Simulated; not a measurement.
# AsBO4, a composed functional: a self-consistent calculation at fixed positions

Program: an electronic-structure code (development build), plane waves with its own PAW datasets. The cell is strained, with displaced atoms. It was generated, and needn't be a real material.

## Input

Lengths are in Å, energies in eV and positions fractional. Keys for the starting density, mixing and convergence are left out.

```yaml
crystal:
  lattice:
    - [-0.065725, 4.3989, -0.120319]
    - [4.602482, -0.065725, -0.060205]
    - [2.314268, 2.258298, -3.437159]
  atoms:
    - { symbol: As, position: [0.005405, 0.000643, 0.994078] }
    - { symbol: B, position: [0.744494, 0.245614, 0.510251] }
    - { symbol: O, position: [0.401454, 0.293264, 0.720689] }
    - { symbol: O, position: [0.695011, 0.117777, 0.289885] }
    - { symbol: O, position: [0.887382, 0.991167, 0.712268] }
    - { symbol: O, position: [0.019176, 0.59957, 0.2827] }
kpoints:
  mp_grid: { grid: [5, 5, 5], shift: [0.0, 0.0, 0.5] }
magnetization:
  spin_polarized: false
scf:
  occupations: { method: fermi_dirac }
  lower_state_search: "off"
hamiltonian:
  pseudopotentials: { kind: paw }
  xc: { exchange: r2scan, correlation: pbe }
basis:
  ecutwfc: 500
```

## Result

- Free energy: -7295.2991 eV per cell, -1215.8832 eV per atom (its zero depends on the PAW datasets)
- Energy extrapolated to zero smearing: -7295.2991 eV per cell
- Valence electrons: 42
- k-points at the start of the run: 63
- Spin: not polarised

Electrons near each atom are the smooth valence density's integral over a sphere (radii in Å: As 1.40, B 1.15, O 0.95). The spheres may overlap, only waves up to 11 Å⁻¹ are summed, and the values aren't ionic charges.

| Atom | Electrons |
|---|---|
| As 1 | 17.14 |
| B 2 | 4.91 |
| O 3 | 6.14 |
| O 4 | 5.90 |
| O 5 | 5.98 |
| O 6 | 5.97 |

Long-wave Fourier components of the smooth valence density, as its integral over the cell times exp(-iG·r), in electrons:

| h k l | d, Å | Re | Im |
|---|---|---|---|
| 0 1 1 | 3.840 | 14.1 | 6.91 |
| 1 0 1 | 3.768 | 13.8 | -6.28 |
| 0 1 0 | 3.741 | 14.2 | -6.50 |
| 1 0 0 | 3.581 | 13.6 | 5.41 |
| 0 0 1 | 3.342 | 4.92 | 0.50 |
| 1 -1 0 | 3.226 | 8.06 | -0.51 |
| 1 1 1 | 3.130 | 8.44 | 0.04 |
| 1 1 2 | 2.354 | 8.76 | -11.9 |
| 1 -1 1 | 2.346 | 9.18 | 12.0 |
| 0 2 1 | 2.300 | -0.89 | 0.37 |
| 1 -1 -1 | 2.297 | 8.94 | -12.5 |
| 1 1 0 | 2.221 | 8.53 | 11.1 |
| 2 0 1 | 2.196 | -1.39 | -0.01 |
| 1 0 2 | 2.033 | 4.67 | -1.08 |

This state isn't known to be the ground state.
